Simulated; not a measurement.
# ZnPr, r2SCAN +U: a self-consistent calculation at fixed positions

Program: an electronic-structure code (development build), plane waves with its own PAW datasets. The cell is disordered. It was generated, and needn't be a real material.

## Input

Lengths are in Å, energies in eV and positions fractional. Keys for the starting density, mixing and convergence are left out.

```yaml
crystal:
  lattice:
    - [3.427929, 0.191908, -2.26955]
    - [0.294451, 3.883425, -0.016493]
    - [0.551526, 0.553632, 3.785859]
  atoms:
    - { symbol: Zn, position: [0.62406, 0.68251, 0.42958] }
    - { symbol: Pr, position: [0.263939, 0.174899, 0.699427] }
  symmetry: { detect: false, time_reversal: true }
kpoints:
  mp_grid: { grid: [5, 5, 5], shift: [0.0, 0.5, 0.5] }
magnetization:
  spin_polarized: true
scf:
  occupations: { method: fermi_dirac }
  lower_state_search: "off"
hamiltonian:
  pseudopotentials: { kind: paw }
  xc: r2scan
  hubbard:
    projectors: all-electron-ortho-atomic
    sites: [{ species: Pr, l: f, u_eff: 3.52 }]
basis:
  ecutwfc: 500
```

## Result

- Free energy: -10273.8499 eV per cell, -5136.9249 eV per atom (its zero depends on the PAW datasets)
- Energy extrapolated to zero smearing: -10273.8250 eV per cell
- Valence electrons: 25
- k-points at the start of the run: 63
- Spin: collinear
- Total spin moment of the cell: about 2.7 μB

Electrons near each atom are the smooth valence density's integral over a sphere (radii in Å: Zn 1.40, Pr 1.40). The spheres may overlap, only waves up to 11 Å⁻¹ are summed, and the values aren't ionic charges. The spin moments are the program's own, from other spheres that don't overlap.

| Atom | Electrons | Spin moment, μB |
|---|---|---|
| Zn 1 | 11.34 | 0.06 |
| Pr 2 | 10.38 | 2.15 |

Eigenvalues of the Hubbard occupation matrices (spin up; spin down):

- Pr 2 4f: 0.01 0.01 0.01 0.01 0.02 1.00 1.00; 0.00 0.00 0.00 0.00 0.01 0.01 0.01

Long-wave Fourier components of the smooth valence density, as its integral over the cell times exp(-iG·r), in electrons:

| h k l | d, Å | Re | Im |
|---|---|---|---|
| 0 1 0 | 3.778 | -0.57 | 2.15 |
| 1 0 0 | 3.675 | -7.31 | -0.47 |
| 0 0 1 | 3.434 | -10.3 | 2.34 |
| 1 0 -1 | 3.347 | -2.77 | -5.90 |
| 1 1 0 | 2.933 | -7.85 | -9.74 |
| 0 1 1 | 2.869 | 9.88 | -1.59 |
| 1 -1 -1 | 2.550 | -10.8 | -2.26 |
| 1 1 -1 | 2.463 | 4.96 | 9.21 |
| 1 -1 0 | 2.412 | 10.1 | 0.51 |
| 0 1 -1 | 2.305 | -3.64 | -7.55 |
| 1 0 1 | 2.092 | 8.95 | -1.53 |
| 1 1 1 | 2.053 | 1.15 | 4.43 |
| 2 0 -1 | 2.033 | 3.89 | 8.13 |
| 1 0 -2 | 1.910 | 2.02 | 7.75 |

This state isn't known to be the ground state. An open f shell has many self-consistent states, and a run often ends in a higher one.
